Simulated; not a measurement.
# Ir4Se8, a composed functional: a self-consistent calculation at fixed positions

Program: an electronic-structure code (development build), plane waves with its own PAW datasets. The cell is a slab in vacuum. It was generated, and needn't be a real material.

## Input

Lengths are in Å, energies in eV and positions fractional. Keys for the starting density, mixing and convergence are left out.

```yaml
crystal:
  lattice:
    - [6.150608, 0.0, 0.0]
    - [-0.031091, 5.837146, 0.0]
    - [0.0, 0.0, 13.989453]
  atoms:
    - { symbol: Ir, position: [0.014384, 0.976837, 0.324127] }
    - { symbol: Ir, position: [0.003578, 0.504805, 0.110203] }
    - { symbol: Ir, position: [0.52266, 0.995593, 0.104894] }
    - { symbol: Ir, position: [0.505467, 0.48798, 0.312185] }
    - { symbol: Se, position: [0.414163, 0.388302, 0.063951] }
    - { symbol: Se, position: [0.615606, 0.872587, 0.365169] }
    - { symbol: Se, position: [0.126612, 0.588347, 0.271308] }
    - { symbol: Se, position: [0.896027, 0.091985, 0.146543] }
    - { symbol: Se, position: [0.608031, 0.592109, 0.160672] }
    - { symbol: Se, position: [0.389595, 0.088725, 0.278763] }
    - { symbol: Se, position: [0.890931, 0.36616, 0.379121] }
    - { symbol: Se, position: [0.114392, 0.889294, 0.058367] }
kpoints:
  mp_grid: { grid: [3, 3, 1], shift: [0.5, 0.0, 0.0] }
magnetization:
  spin_polarized: false
scf:
  occupations: { method: fermi_dirac }
  lower_state_search: "off"
hamiltonian:
  pseudopotentials: { kind: paw }
  xc: { exchange: rpbe, correlation: pbe }
basis:
  ecutwfc: 420
```

## Result

- Free energy: -91593.6057 eV per cell, -7632.8005 eV per atom (its zero depends on the PAW datasets)
- Energy extrapolated to zero smearing: -91593.4641 eV per cell
- Valence electrons: 196
- k-points at the start of the run: 5
- Spin: not polarised

Electrons near each atom are the smooth valence density's integral over a sphere (radii in Å: Ir 1.40, Se 1.40). The spheres may overlap, only waves up to 11 Å⁻¹ are summed, and the values aren't ionic charges.

| Atom | Electrons |
|---|---|
| Ir 1 | 15.97 |
| Ir 2 | 15.99 |
| Ir 3 | 16.00 |
| Ir 4 | 16.16 |
| Se 5 | 15.28 |
| Se 6 | 15.22 |
| Se 7 | 15.26 |
| Se 8 | 15.36 |
| Se 9 | 15.55 |
| Se 10 | 15.32 |
| Se 11 | 15.01 |
| Se 12 | 15.26 |

Long-wave Fourier components of the smooth valence density, as its integral over the cell times exp(-iG·r), in electrons:

| h k l | d, Å | Re | Im |
|---|---|---|---|
| 0 0 1 | 13.989 | 32.3 | -141 |
| 0 0 2 | 6.995 | -31.4 | -16.2 |
| 1 0 0 | 6.151 | -1.75 | 1.06 |
| 0 1 0 | 5.837 | 0.40 | 1.39 |
| 1 0 1 | 5.630 | 1.01 | -10.8 |
| 1 0 -1 | 5.630 | -4.62 | -15.9 |
| 0 1 1 | 5.387 | 2.00 | 1.90 |
| 0 1 -1 | 5.387 | -1.60 | -0.14 |
| 0 0 3 | 4.663 | 30.6 | -41.2 |
| 1 0 2 | 4.619 | -0.81 | 1.14 |
| 1 0 -2 | 4.619 | 9.17 | -0.73 |
| 0 1 2 | 4.482 | 3.55 | -0.42 |
| 0 1 -2 | 4.482 | 3.49 | -5.41 |
| 1 -1 0 | 4.245 | 1.70 | -0.59 |

This state isn't known to be the ground state.
